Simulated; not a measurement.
# Bi2Mg2Ba, a composed functional: a self-consistent calculation at fixed positions

Program: an electronic-structure code (development build), plane waves with its own PAW datasets. The cell is strained, with displaced atoms. It was generated, and needn't be a real material.

## Input

Lengths are in Å, energies in eV and positions fractional. Keys for the starting density, mixing and convergence are left out.

```yaml
crystal:
  lattice:
    - [2.457854, 4.2476, -0.000581]
    - [-2.440568, 4.23762, -0.003475]
    - [0.004896, -0.003961, 8.280848]
  atoms:
    - { symbol: Bi, position: [0.336003, 0.347918, 0.25179] }
    - { symbol: Bi, position: [0.726621, 0.675981, 0.748913] }
    - { symbol: Mg, position: [0.350319, 0.336629, 0.637716] }
    - { symbol: Mg, position: [0.679662, 0.660105, 0.358211] }
    - { symbol: Ba, position: [0.003369, 0.960809, 0.019074] }
kpoints:
  mp_grid: { grid: [4, 4, 2], shift: [0.5, 0.5, 0.0] }
magnetization:
  spin_polarized: false
scf:
  occupations: { method: fermi_dirac, width: 0.1152 }
  lower_state_search: "off"
hamiltonian:
  pseudopotentials: { kind: paw }
  xc: { exchange: { pbe: 0.38, rpbe: 0.62 }, correlation: lyp }
basis:
  ecutwfc: 420
```

## Result

- Free energy: -34586.9580 eV per cell, -6917.3916 eV per atom (its zero depends on the PAW datasets)
- Energy extrapolated to zero smearing: -34586.9572 eV per cell
- Valence electrons: 60
- k-points at the start of the run: 16
- Spin: not polarised

Electrons near each atom are the smooth valence density's integral over a sphere (radii in Å: Bi 1.40, Mg 1.40, Ba 1.40). The spheres may overlap, only waves up to 11 Å⁻¹ are summed, and the values aren't ionic charges.

| Atom | Electrons |
|---|---|
| Bi 1 | 13.07 |
| Bi 2 | 13.04 |
| Mg 3 | 8.82 |
| Mg 4 | 8.82 |
| Ba 5 | 7.40 |

Long-wave Fourier components of the smooth valence density, as the integral over the cell of the density times exp(-iG·r), in electrons:

| h k l | d, Å | Re | Im |
|---|---|---|---|
| 0 0 1 | 8.281 | -3.86 | -1.12 |
| 1 0 0 | 4.250 | -9.79 | 2.09 |
| 1 1 0 | 4.243 | -15.2 | 5.55 |
| 0 1 0 | 4.235 | -14.2 | 2.10 |
| 0 0 2 | 4.140 | -18.9 | -1.28 |
| 1 0 1 | 3.782 | 1.82 | 1.75 |
| 1 0 -1 | 3.780 | 18.0 | -2.60 |
| 1 1 -1 | 3.777 | 5.01 | 4.22 |
| 1 1 1 | 3.774 | 13.6 | -3.21 |
| 0 1 -1 | 3.773 | 16.6 | 0.49 |
| 0 1 1 | 3.768 | 3.33 | 2.26 |
| 1 0 2 | 2.966 | -1.87 | -1.25 |
| 1 0 -2 | 2.965 | 21.4 | -1.78 |
| 1 1 -2 | 2.965 | 1.78 | 0.03 |

This state isn't known to be the ground state.
